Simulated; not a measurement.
# Cl8Pa2, r2SCAN: a self-consistent calculation at fixed positions

Program: an electronic-structure code (development build), plane waves with its own PAW datasets. The cell is a known structure type with other elements put in, at an estimated volume, with no exact symmetry. It was generated, and needn't be a real material.

## Input

Lengths are in Å, energies in eV and positions fractional. Keys for the starting density, mixing and convergence are left out.

```yaml
crystal:
  lattice:
    - [-4.25301382, 4.24873733, 3.89581569]
    - [4.07886546, -4.20368055, 3.6527249]
    - [4.336582, 4.28724773, -3.8458496]
  atoms:
    - { symbol: Cl, position: [0.346386, 0.814718, 0.543842] }
    - { symbol: Cl, position: [0.776375, 0.722458, 0.436014] }
    - { symbol: Cl, position: [0.790761, 0.835592, 0.98181] }
    - { symbol: Cl, position: [0.809381, 0.359755, 0.069004] }
    - { symbol: Cl, position: [0.641391, 0.19959, 0.456662] }
    - { symbol: Cl, position: [0.190404, 0.671364, 0.954805] }
    - { symbol: Cl, position: [0.27478, 0.199773, 0.077715] }
    - { symbol: Cl, position: [0.212498, 0.268098, 0.589774] }
    - { symbol: Pa, position: [0.096635, 0.850956, 0.245849] }
    - { symbol: Pa, position: [0.858396, 0.103766, 0.746799] }
kpoints:
  mp_grid: { grid: [3, 4, 3], shift: [0.5, 0.0, 0.0] }
magnetization:
  spin_polarized: false
scf:
  occupations: { method: fermi_dirac }
  lower_state_search: "off"
hamiltonian:
  pseudopotentials: { kind: paw }
  xc: r2scan
basis:
  ecutwfc: 500
```

## Result

- Free energy: -36003.6039 eV per cell, -3600.3604 eV per atom (its zero depends on the PAW datasets)
- Energy extrapolated to zero smearing: -36003.3657 eV per cell
- Valence electrons: 82
- k-points at the start of the run: 19
- Spin: not polarised

Electrons near each atom are the smooth valence density's integral over a sphere (radii in Å: Cl 1.28, Pa 1.40). The spheres may overlap, only waves up to 11 Å⁻¹ are summed, and the values aren't ionic charges.

| Atom | Electrons |
|---|---|
| Cl 1 | 6.32 |
| Cl 2 | 6.28 |
| Cl 3 | 6.40 |
| Cl 4 | 6.29 |
| Cl 5 | 6.26 |
| Cl 6 | 6.29 |
| Cl 7 | 6.23 |
| Cl 8 | 6.23 |
| Pa 9 | 9.75 |
| Pa 10 | 9.58 |

Long-wave Fourier components of the smooth valence density, as its integral over the cell times exp(-iG·r), in electrons:

| h k l | d, Å | Re | Im |
|---|---|---|---|
| 0 0 1 | 6.051 | 0.33 | -2.12 |
| 1 -1 0 | 5.930 | -0.19 | -3.12 |
| 1 0 -1 | 5.748 | 13.7 | 0.65 |
| 1 0 0 | 5.687 | 13.5 | 1.45 |
| 0 1 -1 | 5.617 | -12.8 | -1.23 |
| 0 1 0 | 5.490 | 13.3 | 1.54 |
| 1 -1 1 | 4.267 | -18.3 | -1.39 |
| 1 -1 -1 | 4.204 | 19.2 | -0.73 |
| 1 1 -1 | 3.771 | 1.46 | 1.64 |
| 1 0 -2 | 3.445 | 0.60 | 1.13 |
| 0 1 -2 | 3.433 | 4.26 | 2.34 |
| 2 -1 0 | 3.419 | -0.47 | 0.46 |
| 2 -1 -1 | 3.416 | -2.04 | -0.19 |
| 1 0 1 | 3.406 | 4.76 | -0.89 |

This state isn't known to be the ground state.
